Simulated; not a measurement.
# Th2Pd4Ge4, r2SCAN: a self-consistent calculation at fixed positions

Program: an electronic-structure code (development build), plane waves with its own PAW datasets. The cell is a crystal's, with a point defect. It was generated, and needn't be a real material.

## Input

Lengths are in Å, energies in eV and positions fractional. Keys for the starting density, mixing and convergence are left out.

```yaml
crystal:
  lattice:
    - [-2.109329, 6.392315, 5.061521]
    - [4.26404, 0.011212, 0.004994]
    - [2.131752, 2.135585, -5.058128]
  atoms:
    - { symbol: Th, position: [0.991348, 0.00451, 0.989181] }
    - { symbol: Th, position: [0.506979, 0.988997, 0.512661] }
    - { symbol: Pd, position: [0.367256, 0.253896, 0.875934] }
    - { symbol: Ge, position: [0.886941, 0.250624, 0.383667] }
    - { symbol: Pd, position: [0.118941, 0.751191, 0.607944] }
    - { symbol: Pd, position: [0.628882, 0.753749, 0.112398] }
    - { symbol: Ge, position: [0.190636, 0.373134, 0.433864] }
    - { symbol: Pd, position: [0.688174, 0.371035, 0.921395] }
    - { symbol: Ge, position: [0.308548, 0.62399, 0.056448] }
    - { symbol: Ge, position: [0.823503, 0.604847, 0.574326] }
kpoints:
  mp_grid: { grid: [3, 5, 4], shift: [0.0, 0.0, 0.5] }
magnetization:
  spin_polarized: false
scf:
  occupations: { method: gaussian, width: 0.0142 }
  lower_state_search: "off"
hamiltonian:
  pseudopotentials: { kind: paw }
  xc: r2scan
basis:
  ecutwfc: 500
```

## Result

- Free energy: -71649.5908 eV per cell, -7164.9591 eV per atom (its zero depends on the PAW datasets)
- Energy extrapolated to zero smearing: -71649.5904 eV per cell
- Valence electrons: 152
- k-points at the start of the run: 30
- Spin: not polarised

Electrons near each atom are the smooth valence density's integral over a sphere (radii in Å: Th 1.40, Pd 1.40, Ge 1.40). The spheres may overlap, only waves up to 11 Å⁻¹ are summed, and the values aren't ionic charges.

| Atom | Electrons |
|---|---|
| Th 1 | 8.49 |
| Th 2 | 8.44 |
| Pd 3 | 17.59 |
| Ge 4 | 13.25 |
| Pd 5 | 17.65 |
| Pd 6 | 17.59 |
| Ge 7 | 13.41 |
| Pd 8 | 17.73 |
| Ge 9 | 13.33 |
| Ge 10 | 13.45 |

Long-wave Fourier components of the smooth valence density, as its integral over the cell times exp(-iG·r), in electrons:

| h k l | d, Å | Re | Im |
|---|---|---|---|
| 1 0 0 | 7.861 | -1.14 | 0.66 |
| 0 0 1 | 5.290 | 4.89 | 7.36 |
| 1 0 -1 | 5.061 | -40.4 | 5.42 |
| 0 1 0 | 3.933 | -22.2 | -0.36 |
| 2 0 0 | 3.931 | -20.5 | -3.83 |
| 1 0 1 | 3.928 | -26.7 | 4.47 |
| 1 -1 -1 | 3.926 | -19.1 | 3.56 |
| 0 1 1 | 3.754 | 2.91 | -4.79 |
| 1 -1 0 | 3.741 | 0.37 | -3.20 |
| 2 0 -1 | 3.659 | -3.84 | 1.94 |
| 1 1 0 | 3.329 | -0.76 | 0.73 |
| 2 -1 -1 | 3.313 | -2.98 | 1.41 |
| 1 1 1 | 3.023 | 3.49 | 1.33 |
| 2 -1 0 | 3.007 | 3.16 | -3.79 |

This state isn't known to be the ground state.
